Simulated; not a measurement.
# LuKSe2, r2SCAN: a self-consistent calculation at fixed positions

Program: an electronic-structure code (development build), plane waves with its own PAW datasets. The cell is a known structure type with other elements put in, at an estimated volume. It was generated, and needn't be a real material.

## Input

Lengths are in Å, energies in eV and positions fractional. Keys for the starting density, mixing and convergence are left out.

```yaml
crystal:
  lattice:
    - [4.044882, 0.0, 0.0]
    - [-2.022441, 3.502976, 0.0]
    - [-2.022441, 1.167659, 7.46734]
  atoms:
    - { symbol: Lu, position: [0.5, 0.5, 0.5] }
    - { symbol: K, position: [0.0, 0.0, 0.0] }
    - { symbol: Se, position: [0.23369, 0.76631, 0.70107] }
    - { symbol: Se, position: [0.76631, 0.23369, 0.29893] }
kpoints:
  mp_grid: { grid: [5, 5, 3], shift: [0.0, 0.0, 0.0] }
magnetization:
  spin_polarized: false
scf:
  occupations: { method: fermi_dirac, width: 0.0271 }
  lower_state_search: "off"
hamiltonian:
  pseudopotentials: { kind: paw }
  xc: r2scan
basis:
  ecutwfc: 500
```

## Result

- Free energy: -27250.3260 eV per cell, -6812.5815 eV per atom (its zero depends on the PAW datasets)
- Energy extrapolated to zero smearing: -27250.3260 eV per cell
- Valence electrons: 66
- k-points at the start of the run: 24
- Spin: not polarised

Electrons near each atom are the smooth valence density's integral over a sphere (radii in Å: Lu 1.40, K 1.40, Se 1.40). The spheres may overlap, only waves up to 11 Å⁻¹ are summed, and the values aren't ionic charges.

| Atom | Electrons |
|---|---|
| Lu 1 | 22.84 |
| K 2 | 7.88 |
| Se 3 | 15.22 |
| Se 4 | 15.22 |

Long-wave Fourier components of the smooth valence density, as its integral over the cell times exp(-iG·r), in electrons:

| h k l | d, Å | Re | Im |
|---|---|---|---|
| 0 0 1 | 7.467 | -24.2 | 0.00 |
| 0 0 2 | 3.734 | 4.73 | 0.00 |
| 1 0 0 | 3.461 | -10.3 | 0.00 |
| 0 1 0 | 3.461 | -10.3 | 0.00 |
| 1 -1 -1 | 3.461 | -10.3 | 0.00 |
| 1 0 -1 | 3.343 | 0.73 | 0.00 |
| 0 1 1 | 3.343 | 0.73 | 0.00 |
| 1 -1 0 | 3.343 | 0.73 | 0.00 |
| 0 1 -1 | 2.970 | 42.1 | 0.00 |
| 1 0 1 | 2.970 | 42.1 | 0.00 |
| 1 -1 -2 | 2.970 | 42.1 | 0.00 |
| 0 1 2 | 2.760 | -1.53 | 0.00 |
| 1 0 -2 | 2.760 | -1.53 | 0.00 |
| 1 -1 1 | 2.760 | -1.53 | 0.00 |

This state isn't known to be the ground state.
